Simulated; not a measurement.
# I2Na4O, PBE0: a self-consistent calculation at fixed positions

Program: an electronic-structure code (development build), plane waves with its own PAW datasets. The cell matches entry 7223668 of the Crystallography Open Database, at 0.971 times its volume per atom.

## Input

Lengths are in Å, energies in eV and positions fractional. Keys for the starting density, mixing and convergence are left out.

```yaml
crystal:
  lattice:
    - [0.0, 4.631175, 0.0]
    - [4.631175, 0.0, 0.0]
    - [2.315587, 2.315587, -7.931518]
  atoms:
    - { symbol: I, position: [0.357, 0.357, 0.286] }
    - { symbol: I, position: [0.643, 0.643, 0.714] }
    - { symbol: Na, position: [0.155, 0.155, 0.69] }
    - { symbol: Na, position: [0.845, 0.845, 0.31] }
    - { symbol: Na, position: [0.5, 0.0, 0.0] }
    - { symbol: Na, position: [0.0, 0.5, 0.0] }
    - { symbol: O, position: [0.0, 0.0, 0.0] }
kpoints:
  mp_grid: { grid: [3, 3, 1], shift: [0, 0, 0] }
magnetization:
  spin_polarized: false
scf:
  occupations: { method: cold, width: 0.1581 }
hamiltonian:
  pseudopotentials: { kind: paw }
  xc: pbe0
basis:
  ecutwfc: 420
```

## Result

The hybrid ran on the mesh above. Its free energy and density were then corrected to a 4×4×3 mesh, by adding the change that a PBE run showed between the two meshes.

- Free energy: -21554.0588 eV per cell, -3079.1513 eV per atom (its zero depends on the PAW datasets)
- Valence electrons: 76
- k-points at the start of the run: 4
- Spin: not polarised

Electrons near each atom are the smooth valence density's integral over a sphere (radii in Å: I 1.40, Na 1.40, O 0.95). The spheres may overlap, only waves up to 11 Å⁻¹ are summed, and the values aren't ionic charges.

| Atom | Electrons |
|---|---|
| I 1 | 15.18 |
| I 2 | 15.18 |
| Na 3 | 8.24 |
| Na 4 | 8.24 |
| Na 5 | 8.39 |
| Na 6 | 8.39 |
| O 7 | 5.60 |

Long-wave Fourier components of the smooth valence density, as its integral over the cell times exp(-iG·r), in electrons:

| h k l | d, Å | Re | Im |
|---|---|---|---|
| 0 0 1 | 7.931 | 9.74 | 0.00 |
| 0 1 0 | 4.446 | -2.24 | 0.00 |
| 1 0 0 | 4.446 | -2.24 | 0.00 |
| 0 1 1 | 4.446 | -2.24 | 0.00 |
| 1 0 1 | 4.446 | -2.24 | 0.00 |
| 0 0 2 | 3.966 | -12.8 | 0.00 |
| 0 1 2 | 3.484 | 12.1 | 0.00 |
| 0 1 -1 | 3.484 | 12.1 | 0.00 |
| 1 0 2 | 3.484 | 12.1 | 0.00 |
| 1 0 -1 | 3.484 | 12.1 | 0.00 |
| 1 1 1 | 3.275 | 26.7 | 0.00 |
| 1 -1 0 | 3.275 | 26.7 | 0.00 |
| 1 1 0 | 3.027 | -18.2 | 0.00 |
| 1 1 2 | 3.027 | -18.2 | 0.00 |

This state isn't known to be the ground state.
